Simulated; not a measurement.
# K4S15Ce4Si4Se, PBE: a self-consistent calculation at fixed positions

Program: an electronic-structure code (development build), plane waves with its own PAW datasets. The cell is a crystal's, with a point defect. It was generated, and needn't be a real material.

## Input

Lengths are in Å, energies in eV and positions fractional. Keys for the starting density, mixing and convergence are left out.

```yaml
crystal:
  lattice:
    - [9.13009, -0.140419, -8.11972]
    - [-0.001948, 6.406892, 0.109693]
    - [3.900714, 0.136565, 8.115519]
  atoms:
    - { symbol: K, position: [0.399822, 0.251158, 0.322936] }
    - { symbol: K, position: [0.891199, 0.23472, 0.82462] }
    - { symbol: K, position: [0.106321, 0.762712, 0.167963] }
    - { symbol: K, position: [0.603053, 0.747792, 0.663353] }
    - { symbol: S, position: [0.356377, 0.010843, 0.624446] }
    - { symbol: S, position: [0.866499, 0.007731, 0.142034] }
    - { symbol: S, position: [0.130468, 0.49341, 0.859088] }
    - { symbol: S, position: [0.62686, 0.504887, 0.360487] }
    - { symbol: S, position: [0.129866, 0.009188, 0.864597] }
    - { symbol: S, position: [0.63718, 0.004874, 0.370781] }
    - { symbol: S, position: [0.371735, 0.502264, 0.632589] }
    - { symbol: S, position: [0.868503, 0.498398, 0.145061] }
    - { symbol: Ce, position: [0.158337, 0.251205, 0.611017] }
    - { symbol: Ce, position: [0.653509, 0.246035, 0.097425] }
    - { symbol: Ce, position: [0.338772, 0.759479, 0.884692] }
    - { symbol: Ce, position: [0.840062, 0.759489, 0.382451] }
    - { symbol: Si, position: [0.438658, 0.246047, 0.763009] }
    - { symbol: Si, position: [0.95827, 0.249462, 0.268169] }
    - { symbol: Si, position: [0.055813, 0.749374, 0.739832] }
    - { symbol: Si, position: [0.546122, 0.749978, 0.23359] }
    - { symbol: S, position: [0.12389, 0.256289, 0.293203] }
    - { symbol: S, position: [0.614774, 0.243286, 0.787063] }
    - { symbol: Se, position: [0.380328, 0.74926, 0.213344] }
    - { symbol: S, position: [0.88138, 0.759747, 0.70923] }
    - { symbol: S, position: [0.413074, 0.241241, 0.983514] }
    - { symbol: S, position: [0.909514, 0.26359, 0.473342] }
    - { symbol: S, position: [0.08201, 0.754636, 0.527365] }
    - { symbol: S, position: [0.581717, 0.756746, 0.023273] }
kpoints:
  mp_grid: { grid: [2, 3, 2], shift: [0.5, 0.5, 0.0] }
magnetization:
  spin_polarized: false
scf:
  occupations: { method: gaussian, width: 0.1569 }
  lower_state_search: "off"
hamiltonian:
  pseudopotentials: { kind: paw }
  xc: pbe
basis:
  ecutwfc: 420
```

## Result

- Free energy: -54032.6210 eV per cell, -1929.7365 eV per atom (its zero depends on the PAW datasets)
- Energy extrapolated to zero smearing: -54032.2709 eV per cell
- Valence electrons: 206
- k-points at the start of the run: 6
- Spin: not polarised

Electrons near each atom are the smooth valence density's integral over a sphere (radii in Å: K 1.40, S 1.32, Ce 1.40, Si 1.40, Se 1.40). The spheres may overlap, only waves up to 11 Å⁻¹ are summed, and the values aren't ionic charges.

| Atom | Electrons |
|---|---|
| K 1 | 7.84 |
| K 2 | 7.83 |
| K 3 | 7.83 |
| K 4 | 7.83 |
| S 5 | 5.56 |
| S 6 | 5.56 |
| S 7 | 5.56 |
| S 8 | 5.55 |
| S 9 | 5.53 |
| S 10 | 5.45 |
| S 11 | 5.53 |
| S 12 | 5.54 |
| Ce 13 | 9.31 |
| Ce 14 | 9.29 |
| Ce 15 | 9.30 |
| Ce 16 | 9.30 |
| Si 17 | 4.52 |
| Si 18 | 4.64 |
| Si 19 | 4.63 |
| Si 20 | 4.78 |
| S 21 | 5.58 |
| S 22 | 5.50 |
| Se 23 | 15.44 |
| S 24 | 5.49 |
| S 25 | 5.48 |
| S 26 | 5.46 |
| S 27 | 5.53 |
| S 28 | 5.50 |

Long-wave Fourier components of the smooth valence density, as its integral over the cell times exp(-iG·r), in electrons:

| h k l | d, Å | Re | Im |
|---|---|---|---|
| 1 0 0 | 11.745 | -7.67 | -7.54 |
| 0 0 1 | 8.654 | 1.46 | -9.68 |
| 1 0 -1 | 8.113 | -24.8 | -9.27 |
| 0 1 0 | 6.404 | 2.94 | 8.45 |
| 1 0 1 | 6.201 | 1.93 | 5.70 |
| 2 0 0 | 5.873 | 9.65 | 9.31 |
| 1 -1 0 | 5.659 | -5.30 | 7.07 |
| 2 0 -1 | 5.632 | -9.78 | 3.18 |
| 1 1 0 | 5.587 | 6.89 | -6.24 |
| 0 1 1 | 5.211 | 11.1 | 2.25 |
| 1 -1 -1 | 5.112 | -25.2 | -5.18 |
| 0 1 -1 | 5.087 | -8.26 | 0.76 |
| 1 1 -1 | 4.946 | 24.2 | 4.49 |
| 1 0 -2 | 4.479 | 7.62 | 2.50 |

This state isn't known to be the ground state.
